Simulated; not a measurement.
# CoClNa3, PBE0: a self-consistent calculation at fixed positions

Program: an electronic-structure code (development build), plane waves with its own PAW datasets. The cell is a known structure type with other elements put in, at an estimated volume. It was generated, and needn't be a real material.

## Input

Lengths are in Å, energies in eV and positions fractional. Keys for the starting density, mixing and convergence are left out.

```yaml
crystal:
  lattice:
    - [4.55746709, 0.0, 0.0]
    - [0.0, 4.55746709, 0.0]
    - [0.0, 0.0, 4.55746709]
  atoms:
    - { symbol: Co, position: [0.0, 0.0, 0.0], spin: 3.0 }
    - { symbol: Cl, position: [0.5, 0.5, 0.5], spin: 0.0 }
    - { symbol: Na, position: [0.5, 0.0, 0.0], spin: 0.0 }
    - { symbol: Na, position: [0.0, 0.5, 0.0], spin: 0.0 }
    - { symbol: Na, position: [0.0, 0.0, 0.5], spin: 0.0 }
kpoints:
  mp_grid: { grid: [4, 4, 4], shift: [0, 0, 0] }
magnetization:
  spin_polarized: true
scf:
  occupations: { method: cold, width: 0.0289 }
hamiltonian:
  pseudopotentials: { kind: paw }
  xc: pbe0
basis:
  ecutwfc: 420
```

## Result

- Free energy: -10661.7376 eV per cell, -2132.3475 eV per atom (its zero depends on the PAW datasets)
- Energy extrapolated to zero smearing: -10661.7375 eV per cell
- Valence electrons: 51
- k-points at the start of the run: 10
- Spin: collinear
- Total spin moment of the cell: about 1.5 μB

Electrons near each atom are the smooth valence density's integral over a sphere (radii in Å: Co 1.39, Cl 1.28, Na 1.40). The spheres may overlap, only waves up to 11 Å⁻¹ are summed, and the values aren't ionic charges. The spin moments are the program's own, from other spheres that don't overlap.

| Atom | Electrons | Spin moment, μB |
|---|---|---|
| Co 1 | 16.54 | 1.85 |
| Cl 2 | 6.18 | -0.04 |
| Na 3 | 8.58 | -0.01 |
| Na 4 | 8.58 | -0.01 |
| Na 5 | 8.58 | -0.01 |

Long-wave Fourier components of the smooth valence density, as its integral over the cell times exp(-iG·r), in electrons:

| h k l | d, Å | Re | Im |
|---|---|---|---|
| 0 0 1 | 4.558 | 17.1 | 0.00 |
| 0 1 0 | 4.558 | 17.1 | 0.00 |
| 1 0 0 | 4.558 | 17.1 | 0.00 |
| 0 1 1 | 3.223 | 10.2 | 0.00 |
| 0 1 -1 | 3.223 | 10.2 | 0.00 |
| 1 0 1 | 3.223 | 10.2 | 0.00 |
| 1 0 -1 | 3.223 | 10.2 | 0.00 |
| 1 1 0 | 3.223 | 10.2 | 0.00 |
| 1 -1 0 | 3.223 | 10.2 | 0.00 |
| 1 1 1 | 2.631 | -9.81 | 0.00 |
| 1 1 -1 | 2.631 | -9.81 | 0.00 |
| 1 -1 1 | 2.631 | -9.81 | 0.00 |
| 1 -1 -1 | 2.631 | -9.81 | 0.00 |
| 0 0 2 | 2.279 | 30.1 | 0.00 |

This state isn't known to be the ground state.
